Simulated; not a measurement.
# Sc2In2Ag4, a composed functional: a self-consistent calculation at fixed positions

Program: an electronic-structure code (development build), plane waves with its own PAW datasets. The cell is strained, with displaced atoms. It was generated, and needn't be a real material.

## Input

Lengths are in Å, energies in eV and positions fractional. Keys for the starting density, mixing and convergence are left out.

```yaml
crystal:
  lattice:
    - [-6.997446, 3.310394, 3.531878]
    - [3.564707, 0.039632, 3.624214]
    - [3.49099, 3.181578, 0.113349]
  atoms:
    - { symbol: Sc, position: [0.245489, 0.745216, 0.749186] }
    - { symbol: Sc, position: [0.752238, 0.259148, 0.239057] }
    - { symbol: In, position: [0.007849, 0.999112, 0.017984] }
    - { symbol: In, position: [0.498997, 0.486881, 0.505167] }
    - { symbol: Ag, position: [0.123338, 0.355662, 0.383813] }
    - { symbol: Ag, position: [0.619099, 0.87243, 0.881241] }
    - { symbol: Ag, position: [0.370874, 0.137681, 0.114993] }
    - { symbol: Ag, position: [0.867827, 0.616184, 0.6189] }
kpoints:
  mp_grid: { grid: [1, 3, 3], shift: [0, 0, 0] }
magnetization:
  spin_polarized: false
scf:
  occupations: { method: gaussian, width: 0.0121 }
hamiltonian:
  pseudopotentials: { kind: paw }
  xc: { exchange: pbe, correlation: pbe, exx: { coeff: 0.09 } }
basis:
  ecutwfc: 420
```

## Result

The hybrid ran on the mesh above. Its free energy and density were then corrected to a 3×4×5 mesh, by adding the change that a PBE run showed between the two meshes.

- Free energy: -45838.1793 eV per cell, -5729.7724 eV per atom (its zero depends on the PAW datasets)
- Valence electrons: 124
- k-points at the start of the run: 5
- Spin: not polarised

Electrons near each atom are the smooth valence density's integral over a sphere (radii in Å: Sc 1.40, In 1.40, Ag 1.40). The spheres may overlap, only waves up to 11 Å⁻¹ are summed, and the values aren't ionic charges.

| Atom | Electrons |
|---|---|
| Sc 1 | 9.41 |
| Sc 2 | 9.39 |
| In 3 | 11.50 |
| In 4 | 11.50 |
| Ag 5 | 18.14 |
| Ag 6 | 18.11 |
| Ag 7 | 18.13 |
| Ag 8 | 18.13 |

Long-wave Fourier components of the smooth valence density, as the integral over the cell of the density times exp(-iG·r), in electrons:

| h k l | d, Å | Re | Im |
|---|---|---|---|
| 1 0 0 | 7.955 | -0.17 | -0.77 |
| 0 1 0 | 4.245 | -0.93 | -3.22 |
| 1 -1 -1 | 4.234 | -0.42 | 3.23 |
| 0 1 1 | 4.013 | 3.75 | -0.87 |
| 2 0 0 | 3.978 | 2.57 | -1.06 |
| 1 -1 0 | 3.950 | 6.00 | -1.55 |
| 0 0 1 | 3.869 | 0.52 | -0.27 |
| 1 0 -1 | 3.844 | 0.73 | 1.33 |
| 1 1 0 | 3.570 | -24.6 | -2.98 |
| 2 -1 -1 | 3.512 | -24.5 | -2.01 |
| 1 0 1 | 3.202 | -23.9 | -2.57 |
| 1 1 1 | 3.162 | -0.02 | 0.16 |
| 2 0 -1 | 3.160 | -0.02 | 0.07 |
| 2 -1 0 | 3.096 | 0.60 | -2.71 |

This state isn't known to be the ground state.
